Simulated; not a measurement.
# S2KCr, PBE with spin-orbit coupling: a self-consistent calculation at fixed positions

Program: an electronic-structure code (development build), plane waves with its own PAW datasets. The cell is strained, with displaced atoms. It was generated, and needn't be a real material.

## Input

Lengths are in Å, energies in eV and positions fractional. Keys for the starting density, mixing and convergence are left out.

```yaml
crystal:
  lattice:
    - [3.526335, -0.004834, 0.103253]
    - [-1.767354, 3.11975, -0.074855]
    - [0.204084, -2.130509, 6.911667]
  atoms:
    - { symbol: S, position: [0.275596, 0.569209, 0.825982] }
    - { symbol: S, position: [0.725669, 0.498282, 0.202783] }
    - { symbol: K, position: [0.473197, 0.96235, 0.501706] }
    - { symbol: Cr, position: [0.969123, 0.988404, 0.995407], spin: 3, spin_axis: [0.02821, -0.29445, 0.95525] }
kpoints:
  mp_grid: { grid: [6, 6, 3], shift: [0.5, 0.5, 0.5] }
magnetization:
  noncollinear: true
  spin_orbit: true
scf:
  occupations: { method: fermi_dirac }
hamiltonian:
  pseudopotentials: { kind: paw_fr }
  xc: pbe
basis:
  ecutwfc: 420
```

## Result

- Free energy: -6723.2062 eV per cell, -1680.8015 eV per atom (its zero depends on the PAW datasets)
- Energy extrapolated to zero smearing: -6723.2057 eV per cell
- Valence electrons: 35
- k-points at the start of the run: 108
- Spin: spinor wavefunctions
- Total spin moment of the cell: about (0.1, -0.9, 2.9) μB

Electrons near each atom are the smooth valence density's integral over a sphere (radii in Å: S 1.32, K 1.40, Cr 1.40). The spheres may overlap, only waves up to 11 Å⁻¹ are summed, and the values aren't ionic charges. The spin moments are the program's own, under a smooth weight round each atom that overlaps its neighbours', so an atom can show some of a neighbour's spin and they needn't add up to the total.

| Atom | Electrons | Spin moment (x, y, z), μB |
|---|---|---|
| S 1 | 5.51 | 0.00, -0.02, 0.06 |
| S 2 | 5.42 | 0.00, -0.01, 0.01 |
| K 3 | 7.96 | 0.00, 0.00, 0.00 |
| Cr 4 | 13.39 | 0.07, -0.77, 2.51 |

Long-wave Fourier components of the smooth valence density, as its integral over the cell times exp(-iG·r), in electrons:

| h k l | d, Å | Re | Im |
|---|---|---|---|
| 0 0 1 | 6.887 | 8.88 | 0.07 |
| 0 0 2 | 3.443 | 11.0 | 1.31 |
| 0 1 -1 | 3.089 | 3.56 | -0.74 |
| 1 0 0 | 3.050 | 3.33 | 0.96 |
| 1 -1 0 | 3.010 | 3.89 | 1.41 |
| 1 -1 1 | 2.990 | 9.21 | 0.40 |
| 0 1 0 | 2.972 | 9.11 | 2.96 |
| 1 0 -1 | 2.903 | 8.95 | 1.97 |
| 1 0 1 | 2.687 | 16.6 | 2.28 |
| 0 1 -2 | 2.687 | 16.7 | 1.18 |
| 1 -1 -1 | 2.573 | 16.0 | 1.56 |
| 1 -1 2 | 2.535 | 1.52 | 1.79 |
| 0 1 1 | 2.471 | 2.17 | 0.54 |
| 1 0 -2 | 2.411 | 2.13 | 0.00 |

This state isn't known to be the ground state.
